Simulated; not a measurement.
# C2NH7, r2SCAN: a self-consistent calculation at fixed positions

Program: an electronic-structure code (development build), plane waves with its own PAW datasets. The system is an isolated atom, molecule or cluster in a periodic box.

## Input

Lengths are in Å, energies in eV and positions fractional. Keys for the starting density, mixing and convergence are left out.

```yaml
crystal:
  lattice:
    - [11.005922, 0.0, 0.0]
    - [0.0, 9.973552, 0.0]
    - [0.0, 0.0, 10.215282]
  atoms:
    - { symbol: C, position: [0.500613811, 0.481493141, 0.550819882] }
    - { symbol: C, position: [0.579047953, 0.545331296, 0.442370943] }
    - { symbol: "N", position: [0.372435775, 0.497049755, 0.532937294] }
    - { symbol: H, position: [0.530182091, 0.366792324, 0.551095492] }
    - { symbol: H, position: [0.529600903, 0.524912847, 0.641887277] }
    - { symbol: H, position: [0.578940153, 0.476948241, 0.358112723] }
    - { symbol: H, position: [0.667613275, 0.561186648, 0.477042538] }
    - { symbol: H, position: [0.532142053, 0.633207676, 0.41222908] }
    - { symbol: H, position: [0.361753594, 0.597699029, 0.522339382] }
    - { symbol: H, position: [0.332386725, 0.46171733, 0.613466814] }
kpoints:
  mp_grid: { grid: [1, 1, 1], shift: [0.0, 0.0, 0.0] }
magnetization:
  spin_polarized: false
scf:
  occupations: { method: fixed }
  lower_state_search: "off"
hamiltonian:
  pseudopotentials: { kind: paw }
  xc: r2scan
basis:
  ecutwfc: 500
```

## Result

- Free energy: -1001.0362 eV per cell, -100.1036 eV per atom (its zero depends on the PAW datasets)
- Valence electrons: 20
- k-points at the start of the run: 1
- Spin: not polarised

Electrons near each atom are the smooth valence density's integral over a sphere (radii in Å: C 1.06, N 1.02, H 0.66). The spheres may overlap, only waves up to 11 Å⁻¹ are summed, and the values aren't ionic charges.

| Atom | Electrons |
|---|---|
| C 1 | 4.71 |
| C 2 | 4.70 |
| N 3 | 5.55 |
| H 4 | 0.79 |
| H 5 | 0.93 |
| H 6 | 0.87 |
| H 7 | 0.93 |
| H 8 | 0.92 |
| H 9 | 0.97 |
| H 10 | 1.01 |

Long-wave Fourier components of the smooth valence density, as its integral over the cell times exp(-iG·r), in electrons:

| h k l | d, Å | Re | Im |
|---|---|---|---|
| 1 0 0 | 11.006 | -15.9 | -1.38 |
| 0 0 1 | 10.215 | -17.5 | 1.13 |
| 0 1 0 | 9.974 | -18.1 | 1.15 |
| 1 0 1 | 7.487 | 16.0 | 0.65 |
| 1 0 -1 | 7.487 | 11.6 | 2.33 |
| 1 1 0 | 7.391 | 13.6 | 0.67 |
| 1 -1 0 | 7.391 | 15.0 | 2.28 |
| 0 1 1 | 7.136 | 16.8 | -2.19 |
| 0 1 -1 | 7.136 | 14.9 | 0.15 |
| 1 1 1 | 5.988 | -14.7 | 0.24 |
| 1 1 -1 | 5.988 | -8.97 | -1.99 |
| 1 -1 1 | 5.988 | -14.2 | -1.59 |
| 1 -1 -1 | 5.988 | -11.8 | -2.90 |
| 2 0 0 | 5.503 | 6.96 | 0.64 |

This state isn't known to be the ground state.
